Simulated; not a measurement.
# H3ZrK, r2SCAN: a self-consistent calculation at fixed positions

Program: an electronic-structure code (development build), plane waves with its own PAW datasets. The cell is a known structure type with other elements put in, at an estimated volume. It was generated, and needn't be a real material.

## Input

Lengths are in Å, energies in eV and positions fractional. Keys for the starting density, mixing and convergence are left out.

```yaml
crystal:
  lattice:
    - [4.068232, 0.0, 0.0]
    - [0.0, 4.068232, 0.0]
    - [0.0, 0.0, 4.068232]
  atoms:
    - { symbol: H, position: [0.0, 0.5, 0.5] }
    - { symbol: H, position: [0.5, 0.0, 0.5] }
    - { symbol: H, position: [0.5, 0.5, 0.0] }
    - { symbol: Zr, position: [0.5, 0.5, 0.5] }
    - { symbol: K, position: [0.0, 0.0, 0.0] }
kpoints:
  mp_grid: { grid: [5, 5, 5], shift: [0.5, 0.5, 0.5] }
magnetization:
  spin_polarized: false
scf:
  occupations: { method: fermi_dirac }
  lower_state_search: "off"
hamiltonian:
  pseudopotentials: { kind: paw }
  xc: r2scan
basis:
  ecutwfc: 500
```

## Result

- Free energy: -5785.9399 eV per cell, -1157.1880 eV per atom (its zero depends on the PAW datasets)
- Energy extrapolated to zero smearing: -5785.9044 eV per cell
- Valence electrons: 24
- k-points at the start of the run: 10
- Spin: not polarised

Electrons near each atom are the smooth valence density's integral over a sphere (radii in Å: H 0.66, Zr 1.40, K 1.40). The spheres may overlap, only waves up to 11 Å⁻¹ are summed, and the values aren't ionic charges.

| Atom | Electrons |
|---|---|
| H 1 | 0.70 |
| H 2 | 0.70 |
| H 3 | 0.70 |
| Zr 4 | 9.98 |
| K 5 | 7.91 |

Long-wave Fourier components of the smooth valence density, as its integral over the cell times exp(-iG·r), in electrons:

| h k l | d, Å | Re | Im |
|---|---|---|---|
| 0 0 1 | 4.068 | -2.37 | 0.00 |
| 0 1 0 | 4.068 | -2.37 | 0.00 |
| 1 0 0 | 4.068 | -2.37 | 0.00 |
| 0 1 1 | 2.877 | 9.66 | 0.00 |
| 0 1 -1 | 2.877 | 9.66 | 0.00 |
| 1 0 1 | 2.877 | 9.66 | 0.00 |
| 1 0 -1 | 2.877 | 9.66 | 0.00 |
| 1 1 0 | 2.877 | 9.66 | 0.00 |
| 1 -1 0 | 2.877 | 9.66 | 0.00 |
| 1 1 1 | 2.349 | 1.42 | 0.00 |
| 1 1 -1 | 2.349 | 1.42 | 0.00 |
| 1 -1 1 | 2.349 | 1.42 | 0.00 |
| 1 -1 -1 | 2.349 | 1.42 | 0.00 |
| 0 0 2 | 2.034 | 7.95 | 0.00 |

This state isn't known to be the ground state.
